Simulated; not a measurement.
# O9P3KNi, PBE: a self-consistent calculation at fixed positions

Program: an electronic-structure code (development build), plane waves with its own PAW datasets. The cell is disordered. It was generated, and needn't be a real material.

## Input

Lengths are in Å, energies in eV and positions fractional. Keys for the starting density, mixing and convergence are left out.

```yaml
crystal:
  lattice:
    - [7.042996, -0.444055, 1.327754]
    - [0.686339, 5.361476, -0.835959]
    - [0.622416, 0.141709, 5.693116]
  atoms:
    - { symbol: O, position: [0.150152, 0.380415, 0.91741] }
    - { symbol: O, position: [0.858698, 0.44287, 0.976204] }
    - { symbol: O, position: [0.15895, 0.236381, 0.53407] }
    - { symbol: P, position: [0.600976, 0.827146, 0.534546] }
    - { symbol: P, position: [0.640839, 0.258313, 0.35466] }
    - { symbol: P, position: [0.723528, 0.080621, 0.885751] }
    - { symbol: O, position: [0.369836, 0.532138, 0.619478] }
    - { symbol: O, position: [0.887816, 0.767338, 0.166282] }
    - { symbol: O, position: [0.968611, 0.119389, 0.163531] }
    - { symbol: K, position: [0.336941, 0.80661, 0.132808] }
    - { symbol: O, position: [0.045842, 0.442573, 0.305324] }
    - { symbol: O, position: [0.403552, 0.188362, 0.71406] }
    - { symbol: O, position: [0.862219, 0.310399, 0.583295] }
    - { symbol: Ni, position: [0.060339, 0.785592, 0.729023] }
kpoints:
  mp_grid: { grid: [3, 4, 4], shift: [0.5, 0.5, 0.0] }
magnetization:
  spin_polarized: false
scf:
  occupations: { method: fermi_dirac }
  lower_state_search: "off"
hamiltonian:
  pseudopotentials: { kind: paw }
  xc: pbe
basis:
  ecutwfc: 420
```

## Result

- Free energy: -14714.0345 eV per cell, -1051.0025 eV per atom (its zero depends on the PAW datasets)
- Energy extrapolated to zero smearing: -14713.7907 eV per cell
- Valence electrons: 96
- k-points at the start of the run: 24
- Spin: not polarised

Electrons near each atom are the smooth valence density's integral over a sphere (radii in Å: O 0.95, P 1.39, K 1.40, Ni 1.38). The spheres may overlap, only waves up to 11 Å⁻¹ are summed, and the values aren't ionic charges.

| Atom | Electrons |
|---|---|
| O 1 | 5.14 |
| O 2 | 5.24 |
| O 3 | 5.16 |
| P 4 | 3.90 |
| P 5 | 3.85 |
| P 6 | 3.94 |
| O 7 | 5.28 |
| O 8 | 5.23 |
| O 9 | 5.23 |
| K 10 | 7.81 |
| O 11 | 5.17 |
| O 12 | 5.27 |
| O 13 | 5.25 |
| Ni 14 | 16.73 |

Long-wave Fourier components of the smooth valence density, as the integral over the cell of the density times exp(-iG·r), in electrons:

| h k l | d, Å | Re | Im |
|---|---|---|---|
| 1 0 0 | 6.858 | 25.6 | -8.32 |
| 0 0 1 | 5.439 | -1.68 | 13.0 |
| 0 1 0 | 5.420 | -3.75 | 0.23 |
| 1 0 1 | 5.046 | 15.4 | 6.17 |
| 1 1 0 | 4.406 | 1.37 | 6.25 |
| 0 1 -1 | 4.115 | 5.11 | 6.66 |
| 1 -1 0 | 4.114 | -9.37 | -1.39 |
| 1 -1 1 | 3.826 | 8.53 | 0.03 |
| 1 0 -1 | 3.756 | -3.98 | 0.96 |
| 0 1 1 | 3.612 | -1.21 | 5.35 |
| 1 1 1 | 3.574 | -16.4 | 2.18 |
| 2 0 0 | 3.429 | 11.1 | 3.94 |
| 2 0 1 | 3.385 | 4.94 | 10.9 |
| 1 1 -1 | 3.291 | 14.4 | -5.97 |

This state isn't known to be the ground state. Spin polarisation was switched off, and a magnetic state may lie much lower.
